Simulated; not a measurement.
# Nb2S4Au, PBE: a self-consistent calculation at fixed positions

Program: an electronic-structure code (development build), plane waves with its own PAW datasets. The cell is a crystal's, with a point defect. It was generated, and needn't be a real material.

## Input

Lengths are in Å, energies in eV and positions fractional. Keys for the starting density, mixing and convergence are left out.

```yaml
crystal:
  lattice:
    - [3.412784, 0.059963, 0.06183]
    - [-1.654463, 3.058619, -0.049108]
    - [0.331113, -0.112501, 19.063385]
  atoms:
    - { symbol: Nb, position: [0.707734, 0.339692, 0.249994] }
    - { symbol: Nb, position: [0.353517, 0.690644, 0.755202] }
    - { symbol: S, position: [0.926571, 0.927804, 0.162873] }
    - { symbol: S, position: [0.01523, 0.961046, 0.327814] }
    - { symbol: S, position: [0.969399, 0.959362, 0.663565] }
    - { symbol: S, position: [0.020552, 0.977018, 0.848772] }
    - { symbol: Au, position: [0.360248, 0.72957, 0.986368] }
kpoints:
  mp_grid: { grid: [6, 6, 1], shift: [0.0, 0.5, 0.5] }
magnetization:
  spin_polarized: false
scf:
  occupations: { method: fermi_dirac, width: 0.1319 }
  lower_state_search: "off"
hamiltonian:
  pseudopotentials: { kind: paw }
  xc: pbe
total_charge: -1
basis:
  ecutwfc: 420
```

## Result

- Free energy: -25860.0214 eV per cell, -3694.2888 eV per atom (its zero depends on the PAW datasets)
- Energy extrapolated to zero smearing: -25859.8966 eV per cell
- Valence electrons: 70
- k-points at the start of the run: 18
- Spin: not polarised

Electrons near each atom are the smooth valence density's integral over a sphere (radii in Å: Nb 1.40, S 1.32, Au 1.40). The spheres may overlap, only waves up to 11 Å⁻¹ are summed, and the values aren't ionic charges.

| Atom | Electrons |
|---|---|
| Nb 1 | 11.37 |
| Nb 2 | 11.13 |
| S 3 | 5.34 |
| S 4 | 5.47 |
| S 5 | 5.29 |
| S 6 | 5.26 |
| Au 7 | 17.55 |

Long-wave Fourier components of the smooth valence density, as its integral over the cell times exp(-iG·r), in electrons:

| h k l | d, Å | Re | Im |
|---|---|---|---|
| 0 0 1 | 19.053 | 19.8 | 1.21 |
| 0 0 2 | 9.527 | -16.3 | 3.84 |
| 0 0 3 | 6.351 | 15.6 | 6.24 |
| 0 0 4 | 4.763 | 23.7 | 4.36 |
| 0 0 5 | 3.811 | 11.9 | 4.81 |
| 0 0 6 | 3.175 | 7.46 | 7.17 |
| 0 1 0 | 3.087 | 2.79 | 15.5 |
| 0 1 -1 | 3.053 | 11.1 | 11.1 |
| 0 1 1 | 3.041 | -13.8 | 13.1 |
| 1 0 0 | 3.030 | -3.12 | -6.80 |
| 1 0 1 | 3.004 | 5.78 | -11.9 |
| 1 0 -1 | 2.980 | -20.5 | -5.90 |
| 0 1 -2 | 2.948 | 1.67 | 9.63 |
| 1 -1 0 | 2.942 | -5.84 | 7.48 |

This state isn't known to be the ground state.
